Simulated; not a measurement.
# NaLi5Sn3, r2SCAN: a self-consistent calculation at fixed positions

Program: an electronic-structure code (development build), plane waves with its own PAW datasets. The cell is a crystal's, with a point defect. It was generated, and needn't be a real material.

## Input

Lengths are in Å, energies in eV and positions fractional. Keys for the starting density, mixing and convergence are left out.

```yaml
crystal:
  lattice:
    - [4.557891, -0.045301, 0.038529]
    - [-2.318178, 4.308501, -0.016876]
    - [-2.205531, 1.457458, 9.929511]
  atoms:
    - { symbol: Na, position: [0.528103, 0.52031, 0.494289] }
    - { symbol: Li, position: [0.575725, 0.38597, 0.774435] }
    - { symbol: Li, position: [0.940997, 0.064719, 0.810959] }
    - { symbol: Sn, position: [0.761586, 0.244898, 0.299386] }
    - { symbol: Sn, position: [0.69553, 0.33886, 0.033554] }
    - { symbol: Li, position: [0.863042, 0.142015, 0.566947] }
    - { symbol: Li, position: [0.077042, 0.958762, 0.180697] }
    - { symbol: Sn, position: [0.317425, 0.708538, 0.941501] }
    - { symbol: Li, position: [0.122968, 0.84674, 0.410886] }
kpoints:
  mp_grid: { grid: [5, 4, 2], shift: [0.0, 0.5, 0.0] }
magnetization:
  spin_polarized: false
scf:
  occupations: { method: fermi_dirac }
  lower_state_search: "off"
hamiltonian:
  pseudopotentials: { kind: paw }
  xc: r2scan
basis:
  ecutwfc: 500
```

## Result

- Free energy: -20629.6848 eV per cell, -2292.1872 eV per atom (its zero depends on the PAW datasets)
- Energy extrapolated to zero smearing: -20629.6231 eV per cell
- Valence electrons: 66
- k-points at the start of the run: 20
- Spin: not polarised

Electrons near each atom are the smooth valence density's integral over a sphere (radii in Å: Na 1.40, Li 1.40, Sn 1.40). The spheres may overlap, only waves up to 11 Å⁻¹ are summed, and the values aren't ionic charges.

| Atom | Electrons |
|---|---|
| Na 1 | 8.35 |
| Li 2 | 2.64 |
| Li 3 | 2.57 |
| Sn 4 | 12.38 |
| Sn 5 | 12.40 |
| Li 6 | 2.62 |
| Li 7 | 2.59 |
| Sn 8 | 12.29 |
| Li 9 | 2.65 |

Long-wave Fourier components of the smooth valence density, as its integral over the cell times exp(-iG·r), in electrons:

| h k l | d, Å | Re | Im |
|---|---|---|---|
| 0 0 1 | 9.947 | 10.2 | -8.47 |
| 0 0 2 | 4.973 | 14.1 | 11.1 |
| 0 1 0 | 4.241 | -10.2 | -9.86 |
| 0 1 1 | 4.120 | -12.2 | 1.07 |
| 1 -1 -1 | 4.011 | -10.1 | -10.7 |
| 1 0 0 | 3.965 | -9.14 | 12.3 |
| 1 -1 0 | 3.928 | -13.5 | -2.74 |
| 1 0 -1 | 3.841 | -12.1 | -0.65 |
| 0 1 -1 | 3.714 | 8.98 | 4.06 |
| 1 0 1 | 3.543 | 8.90 | -6.58 |
| 1 -1 -2 | 3.542 | 6.59 | 5.98 |
| 0 1 2 | 3.483 | -18.3 | 8.44 |
| 1 -1 1 | 3.377 | -19.4 | 5.56 |
| 0 0 3 | 3.316 | 6.76 | 5.13 |

This state isn't known to be the ground state.
